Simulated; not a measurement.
# Pt3Sb4Fe4, revPBE +U: a self-consistent calculation at fixed positions

Program: an electronic-structure code (development build), plane waves with its own PAW datasets. The cell is a crystal's, with a point defect. It was generated, and needn't be a real material.

## Input

Lengths are in Å, energies in eV and positions fractional. Keys for the starting density, mixing and convergence are left out.

```yaml
crystal:
  lattice:
    - [6.269431, -3.5e-05, 0.000262]
    - [-3.5e-05, 6.268384, -9.2e-05]
    - [0.000262, -9.2e-05, 6.268993]
  atoms:
    - { symbol: Pt, position: [0.489704, 0.040457, 0.513669] }
    - { symbol: Pt, position: [0.510072, 0.547579, 0.97605] }
    - { symbol: Pt, position: [0.00307, 0.508791, 0.522659] }
    - { symbol: Sb, position: [0.353086, 0.334451, 0.398792] }
    - { symbol: Sb, position: [0.17277, 0.577426, 0.897775] }
    - { symbol: Sb, position: [0.837508, 0.097345, 0.606882] }
    - { symbol: Sb, position: [0.587183, 0.870202, 0.144994] }
    - { symbol: Fe, position: [0.669827, 0.669024, 0.628613] }
    - { symbol: Fe, position: [0.833165, 0.365897, 0.090998] }
    - { symbol: Fe, position: [0.146715, 0.886309, 0.352839] }
    - { symbol: Fe, position: [0.367305, 0.155776, 0.872061] }
kpoints:
  mp_grid: { grid: [3, 3, 3], shift: [0.0, 0.0, 0.0] }
magnetization:
  spin_polarized: false
scf:
  occupations: { method: fermi_dirac }
  lower_state_search: "off"
hamiltonian:
  pseudopotentials: { kind: paw }
  xc: revpbe
  hubbard:
    projectors: all-electron-ortho-atomic
    sites: [{ species: Fe, l: d, u_eff: 2.77 }]
basis:
  ecutwfc: 420
```

## Result

- Free energy: -81472.5562 eV per cell, -7406.5960 eV per atom (its zero depends on the PAW datasets)
- Energy extrapolated to zero smearing: -81472.3786 eV per cell
- Valence electrons: 178
- k-points at the start of the run: 14
- Spin: not polarised

Electrons near each atom are the smooth valence density's integral over a sphere (radii in Å: Pt 1.40, Sb 1.40, Fe 1.40). The spheres may overlap, only waves up to 11 Å⁻¹ are summed, and the values aren't ionic charges.

| Atom | Electrons |
|---|---|
| Pt 1 | 17.78 |
| Pt 2 | 17.61 |
| Pt 3 | 17.07 |
| Sb 4 | 13.53 |
| Sb 5 | 13.48 |
| Sb 6 | 13.25 |
| Sb 7 | 13.26 |
| Fe 8 | 15.41 |
| Fe 9 | 15.13 |
| Fe 10 | 15.16 |
| Fe 11 | 15.26 |

Eigenvalues of the Hubbard occupation matrices (for one spin):

- Fe 8 3d: 0.27 0.40 0.88 0.93 0.96
- Fe 9 3d: 0.16 0.44 0.92 0.95 0.96
- Fe 10 3d: 0.12 0.48 0.93 0.94 0.96
- Fe 11 3d: 0.30 0.34 0.92 0.94 0.95

Long-wave Fourier components of the smooth valence density, as its integral over the cell times exp(-iG·r), in electrons:

| h k l | d, Å | Re | Im |
|---|---|---|---|
| 1 0 0 | 6.269 | -22.6 | -1.28 |
| 0 0 1 | 6.269 | -14.6 | 5.47 |
| 0 1 0 | 6.268 | -11.9 | -2.24 |
| 1 0 1 | 4.433 | -20.2 | -5.50 |
| 1 0 -1 | 4.433 | -11.4 | 2.68 |
| 1 -1 0 | 4.433 | -12.3 | -3.48 |
| 1 1 0 | 4.433 | -22.8 | -2.88 |
| 0 1 -1 | 4.433 | -25.3 | 7.98 |
| 0 1 1 | 4.433 | -20.6 | -8.84 |
| 1 -1 1 | 3.619 | -0.71 | 15.9 |
| 1 1 1 | 3.619 | 11.2 | -22.6 |
| 1 1 -1 | 3.619 | 25.1 | -0.91 |
| 1 -1 -1 | 3.619 | 9.62 | 0.22 |
| 2 0 0 | 3.135 | 9.89 | 1.43 |

This state isn't known to be the ground state.
